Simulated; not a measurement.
# Sb2Ce, r2SCAN: a self-consistent calculation at fixed positions

Program: an electronic-structure code (development build), plane waves with its own PAW datasets. The cell is a known structure type with other elements put in, then strained and with its atoms displaced. It was generated, and needn't be a real material.

## Input

Lengths are in Å, energies in eV and positions fractional. Keys for the starting density, mixing and convergence are left out.

```yaml
crystal:
  lattice:
    - [4.719737, 0.103964, 0.041201]
    - [-2.269833, 4.088529, -0.008415]
    - [0.03996, 0.013647, 4.62085]
  atoms:
    - { symbol: Sb, position: [0.353977, 0.695679, 0.500469] }
    - { symbol: Sb, position: [0.715088, 0.396609, 0.479537] }
    - { symbol: Ce, position: [0.993355, 0.973413, 0.980261] }
kpoints:
  mp_grid: { grid: [4, 4, 4], shift: [0.0, 0.5, 0.5] }
magnetization:
  spin_polarized: false
scf:
  occupations: { method: fermi_dirac }
  lower_state_search: standard
hamiltonian:
  pseudopotentials: { kind: paw }
  xc: r2scan
basis:
  ecutwfc: 500
```

## Result

- Free energy: -19588.7022 eV per cell, -6529.5674 eV per atom (its zero depends on the PAW datasets)
- Energy extrapolated to zero smearing: -19588.5794 eV per cell
- Valence electrons: 42
- k-points at the start of the run: 32
- Spin: not polarised

Electrons near each atom are the smooth valence density's integral over a sphere (radii in Å: Sb 1.40, Ce 1.40). The spheres may overlap, only waves up to 11 Å⁻¹ are summed, and the values aren't ionic charges.

| Atom | Electrons |
|---|---|
| Sb 1 | 13.30 |
| Sb 2 | 13.31 |
| Ce 3 | 9.24 |

Long-wave Fourier components of the smooth valence density, as its integral over the cell times exp(-iG·r), in electrons:

| h k l | d, Å | Re | Im |
|---|---|---|---|
| 0 0 1 | 4.620 | -15.8 | -0.52 |
| 1 0 0 | 4.176 | -2.24 | 2.35 |
| 0 1 0 | 4.138 | -5.73 | 4.96 |
| 1 -1 0 | 4.022 | -3.87 | -1.64 |
| 1 0 1 | 3.126 | 13.5 | -0.54 |
| 0 1 1 | 3.090 | 14.0 | -0.79 |
| 0 1 -1 | 3.074 | 15.6 | -3.79 |
| 1 0 -1 | 3.071 | 10.9 | -2.18 |
| 1 -1 1 | 3.052 | 12.2 | 1.02 |
| 1 -1 -1 | 3.016 | 14.0 | -1.04 |
| 1 1 0 | 2.428 | 15.5 | -6.35 |
| 2 -1 0 | 2.358 | 16.8 | -2.27 |
| 1 -2 0 | 2.337 | 15.6 | 4.16 |
| 0 0 2 | 2.310 | 15.9 | 2.32 |

This state isn't known to be the ground state.
